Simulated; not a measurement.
# NdO9C3, PBE: a self-consistent calculation at fixed positions

Program: an electronic-structure code (development build), plane waves with its own PAW datasets. The cell is a known structure type with other elements put in, then strained and with its atoms displaced. It was generated, and needn't be a real material.

## Input

Lengths are in Å, energies in eV and positions fractional. Keys for the starting density, mixing and convergence are left out.

```yaml
crystal:
  lattice:
    - [5.524648, 3.147105, 1.404428]
    - [-5.538642, 3.154251, 1.443006]
    - [-0.000808, -6.309979, 1.44318]
  atoms:
    - { symbol: Nd, position: [0.788102, 0.788603, 0.78955] }
    - { symbol: O, position: [0.225579, 0.214164, 0.473885] }
    - { symbol: O, position: [0.467516, 0.218841, 0.216422] }
    - { symbol: O, position: [0.211728, 0.462176, 0.209931] }
    - { symbol: O, position: [0.923926, 0.514787, 0.923681] }
    - { symbol: O, position: [0.908613, 0.906832, 0.511963] }
    - { symbol: O, position: [0.517808, 0.914263, 0.915583] }
    - { symbol: C, position: [0.185581, 0.651535, 0.183184] }
    - { symbol: C, position: [0.184129, 0.185872, 0.639692] }
    - { symbol: C, position: [0.642111, 0.188556, 0.183855] }
    - { symbol: O, position: [0.412454, 0.92683, 0.410795] }
    - { symbol: O, position: [0.412539, 0.411303, 0.928579] }
    - { symbol: O, position: [0.93018, 0.409357, 0.413431] }
kpoints:
  mp_grid: { grid: [5, 5, 5], shift: [0.0, 0.0, 0.5] }
magnetization:
  spin_polarized: false
scf:
  occupations: { method: fermi_dirac }
  lower_state_search: "off"
hamiltonian:
  pseudopotentials: { kind: paw }
  xc: pbe
basis:
  ecutwfc: 420
```

## Result

- Free energy: -13180.8110 eV per cell, -1013.9085 eV per atom (its zero depends on the PAW datasets)
- Energy extrapolated to zero smearing: -13180.4511 eV per cell
- Valence electrons: 80
- k-points at the start of the run: 63
- Spin: not polarised

Electrons near each atom are the smooth valence density's integral over a sphere (radii in Å: Nd 1.40, O 0.95, C 1.06). The spheres may overlap, only waves up to 11 Å⁻¹ are summed, and the values aren't ionic charges.

| Atom | Electrons |
|---|---|
| Nd 1 | 11.18 |
| O 2 | 5.91 |
| O 3 | 5.84 |
| O 4 | 5.73 |
| O 5 | 5.95 |
| O 6 | 5.75 |
| O 7 | 5.76 |
| C 8 | 6.85 |
| C 9 | 6.47 |
| C 10 | 6.38 |
| O 11 | 6.19 |
| O 12 | 6.08 |
| O 13 | 6.09 |

Long-wave Fourier components of the smooth valence density, as its integral over the cell times exp(-iG·r), in electrons:

| h k l | d, Å | Re | Im |
|---|---|---|---|
| 1 -1 0 | 5.532 | 4.14 | -0.08 |
| 0 1 -1 | 5.482 | 3.69 | -0.12 |
| 1 0 -1 | 5.476 | 4.39 | -0.05 |
| 0 1 0 | 3.920 | -0.82 | -2.90 |
| 0 0 1 | 3.913 | -0.45 | -3.10 |
| 1 0 0 | 3.902 | -0.92 | -3.01 |
| 1 -1 -1 | 3.204 | -4.64 | -14.4 |
| 1 -1 1 | 3.186 | -5.50 | 15.3 |
| 1 -2 1 | 3.185 | -10.2 | 0.68 |
| 2 -1 -1 | 3.182 | -10.6 | -0.18 |
| 1 1 -1 | 3.172 | -4.36 | 14.7 |
| 1 1 -2 | 3.154 | -11.3 | 0.24 |
| 1 -2 0 | 2.775 | 8.66 | -0.16 |
| 2 -2 0 | 2.766 | 26.0 | -1.05 |

This state isn't known to be the ground state.
